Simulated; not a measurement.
# B2I2O2, PBEsol: a self-consistent calculation at fixed positions

Program: an electronic-structure code (development build), plane waves with its own PAW datasets. The cell is a known structure type with other elements put in, at an estimated volume, with no exact symmetry. It was generated, and needn't be a real material.

## Input

Lengths are in Å, energies in eV and positions fractional. Keys for the starting density, mixing and convergence are left out.

```yaml
crystal:
  lattice:
    - [3.45640741, -0.00040306, -0.00054111]
    - [-0.00040306, 3.44537356, -0.00433393]
    - [-0.00128779, -0.01032043, 8.22406508]
  atoms:
    - { symbol: B, position: [0.744598, 0.725994, 0.38286] }
    - { symbol: B, position: [0.279699, 0.253559, 0.618547] }
    - { symbol: I, position: [0.246204, 0.264528, 0.17277] }
    - { symbol: I, position: [0.779099, 0.741082, 0.830406] }
    - { symbol: O, position: [0.736401, 0.250677, 0.514874] }
    - { symbol: O, position: [0.227794, 0.775092, 0.487708] }
kpoints:
  mp_grid: { grid: [5, 5, 3], shift: [0.0, 0.5, 0.0] }
magnetization:
  spin_polarized: false
scf:
  occupations: { method: gaussian, width: 0.1089 }
  lower_state_search: "off"
hamiltonian:
  pseudopotentials: { kind: paw }
  xc: pbesol
basis:
  ecutwfc: 420
```

## Result

- Free energy: -16283.0971 eV per cell, -2713.8495 eV per atom (its zero depends on the PAW datasets)
- Energy extrapolated to zero smearing: -16283.0852 eV per cell
- Valence electrons: 52
- k-points at the start of the run: 38
- Spin: not polarised

Electrons near each atom are the smooth valence density's integral over a sphere (radii in Å: B 1.15, I 1.40, O 0.95). The spheres may overlap, only waves up to 11 Å⁻¹ are summed, and the values aren't ionic charges.

| Atom | Electrons |
|---|---|
| B 1 | 2.10 |
| B 2 | 2.14 |
| I 3 | 14.95 |
| I 4 | 14.94 |
| O 5 | 5.51 |
| O 6 | 5.49 |

Long-wave Fourier components of the smooth valence density, as its integral over the cell times exp(-iG·r), in electrons:

| h k l | d, Å | Re | Im |
|---|---|---|---|
| 0 0 1 | 8.224 | -0.46 | -0.04 |
| 0 0 2 | 4.112 | -3.44 | 0.11 |
| 1 0 0 | 3.456 | 2.26 | -0.13 |
| 0 1 0 | 3.445 | -1.18 | -0.05 |
| 1 0 -1 | 3.187 | 18.6 | -1.21 |
| 1 0 1 | 3.186 | -16.6 | 1.32 |
| 0 1 -1 | 3.181 | 14.8 | -0.12 |
| 0 1 1 | 3.175 | -17.3 | 0.64 |
| 0 0 3 | 2.741 | -25.1 | 0.73 |
| 1 0 -2 | 2.646 | 14.3 | -1.06 |
| 1 0 2 | 2.645 | -15.9 | 1.86 |
| 0 1 -2 | 2.644 | 19.2 | 0.01 |
| 0 1 2 | 2.638 | -16.5 | 0.52 |
| 1 -1 0 | 2.440 | 10.3 | -2.63 |

This state isn't known to be the ground state.
